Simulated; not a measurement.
# ThTe, a composed functional: a self-consistent calculation at fixed positions

Program: an electronic-structure code (development build), plane waves with its own PAW datasets. The cell is a known structure type with other elements put in, at an estimated volume. It was generated, and needn't be a real material.

## Input

Lengths are in Å, energies in eV and positions fractional. Keys for the starting density, mixing and convergence are left out.

```yaml
crystal:
  lattice:
    - [0.0, 3.282661, 3.282661]
    - [3.282661, 0.0, 3.282661]
    - [3.282661, 3.282661, 0.0]
  atoms:
    - { symbol: Th, position: [0.0, 0.0, 0.0] }
    - { symbol: Te, position: [0.25, 0.25, 0.25] }
kpoints:
  mp_grid: { grid: [3, 3, 3], shift: [0, 0, 0] }
magnetization:
  spin_polarized: false
scf:
  occupations: { method: gaussian, width: 0.2917 }
hamiltonian:
  pseudopotentials: { kind: paw }
  xc: { preset: r2scan0, exx: 0.393 }
basis:
  ecutwfc: 500
```

## Result

The hybrid ran on the mesh above. Its free energy and density were then corrected to a 5×5×5 mesh, by adding the change that an r2SCAN run showed between the two meshes.

- Free energy: -20234.1476 eV per cell, -10117.0738 eV per atom (its zero depends on the PAW datasets)
- Valence electrons: 28
- k-points at the start of the run: 4
- Spin: not polarised

Electrons near each atom are the smooth valence density's integral over a sphere (radii in Å: Th 1.40, Te 1.40). The spheres may overlap, only waves up to 11 Å⁻¹ are summed, and the values aren't ionic charges.

| Atom | Electrons |
|---|---|
| Th 1 | 8.59 |
| Te 2 | 14.61 |

Long-wave Fourier components of the smooth valence density, as its integral over the cell times exp(-iG·r), in electrons:

| h k l | d, Å | Re | Im |
|---|---|---|---|
| 0 0 1 | 3.791 | 5.54 | -11.1 |
| 0 1 0 | 3.791 | 5.54 | -11.1 |
| 1 0 0 | 3.791 | 5.54 | -11.1 |
| 1 1 1 | 3.791 | 5.54 | 11.1 |
| 0 1 1 | 3.283 | -5.88 | 0.00 |
| 1 0 1 | 3.283 | -5.88 | 0.00 |
| 1 1 0 | 3.283 | -5.88 | 0.00 |
| 0 1 -1 | 2.321 | 9.27 | 0.00 |
| 1 0 -1 | 2.321 | 9.27 | 0.00 |
| 1 1 2 | 2.321 | 9.27 | 0.00 |
| 1 2 1 | 2.321 | 9.27 | 0.00 |
| 1 -1 0 | 2.321 | 9.27 | 0.00 |
| 2 1 1 | 2.321 | 9.27 | 0.00 |
| 0 1 2 | 1.980 | 0.93 | 5.80 |

This state isn't known to be the ground state.
